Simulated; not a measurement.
# SrC2H6, PBE: a self-consistent calculation at fixed positions

Program: an electronic-structure code (development build), plane waves with its own PAW datasets. The system is an isolated atom, molecule or cluster in a periodic box.

## Input

Lengths are in Å, energies in eV and positions fractional. Keys for the starting density, mixing and convergence are left out.

```yaml
crystal:
  lattice:
    - [14.984021, 0.0, 0.0]
    - [0.0, 12.00503, 0.0]
    - [0.0, 0.0, 10.888653]
  atoms:
    - { symbol: Sr, position: [0.493876003, 0.485384932, 0.499731141] }
    - { symbol: C, position: [0.663558709, 0.416131057, 0.481045977] }
    - { symbol: H, position: [0.674889132, 0.360956659, 0.562517665] }
    - { symbol: H, position: [0.676287588, 0.375354861, 0.397964321] }
    - { symbol: H, position: [0.710805552, 0.494630304, 0.47802257] }
    - { symbol: C, position: [0.317611054, 0.560173004, 0.528087994] }
    - { symbol: H, position: [0.2909136, 0.518839454, 0.602035679] }
    - { symbol: H, position: [0.312831638, 0.639043341, 0.536349562] }
    - { symbol: H, position: [0.289194448, 0.527678125, 0.432809068] }
kpoints:
  mp_grid: { grid: [1, 1, 1], shift: [0.0, 0.0, 0.0] }
magnetization:
  spin_polarized: false
scf:
  occupations: { method: fermi_dirac }
  lower_state_search: "off"
hamiltonian:
  pseudopotentials: { kind: paw }
  xc: pbe
basis:
  ecutwfc: 420
```

## Result

- Free energy: -4139.6442 eV per cell, -459.9605 eV per atom (its zero depends on the PAW datasets)
- Energy extrapolated to zero smearing: -4139.6374 eV per cell
- Valence electrons: 24
- k-points at the start of the run: 1
- Spin: not polarised

Electrons near each atom are the smooth valence density's integral over a sphere (radii in Å: Sr 1.40, C 1.06, H 0.66). The spheres may overlap, only waves up to 11 Å⁻¹ are summed, and the values aren't ionic charges.

| Atom | Electrons |
|---|---|
| Sr 1 | 7.93 |
| C 2 | 4.27 |
| H 3 | 0.83 |
| H 4 | 0.93 |
| H 5 | 0.77 |
| C 6 | 4.45 |
| H 7 | 0.95 |
| H 8 | 1.06 |
| H 9 | 0.76 |

Long-wave Fourier components of the smooth valence density, as its integral over the cell times exp(-iG·r), in electrons:

| h k l | d, Å | Re | Im |
|---|---|---|---|
| 1 0 0 | 14.984 | -14.8 | -0.67 |
| 0 1 0 | 12.005 | -21.2 | -1.78 |
| 0 0 1 | 10.889 | -22.2 | 0.29 |
| 1 1 0 | 9.369 | 18.8 | 2.57 |
| 1 -1 0 | 9.369 | 7.95 | -0.40 |
| 1 0 1 | 8.809 | 15.6 | 0.51 |
| 1 0 -1 | 8.809 | 12.1 | 0.62 |
| 0 1 1 | 8.065 | 18.9 | 1.32 |
| 0 1 -1 | 8.065 | 20.5 | 1.86 |
| 2 0 0 | 7.492 | -0.69 | -0.29 |
| 1 1 1 | 7.102 | -18.7 | -2.16 |
| 1 1 -1 | 7.102 | -16.4 | -2.38 |
| 1 -1 1 | 7.102 | -9.48 | 0.44 |
| 1 -1 -1 | 7.102 | -5.73 | 0.45 |

This state isn't known to be the ground state.
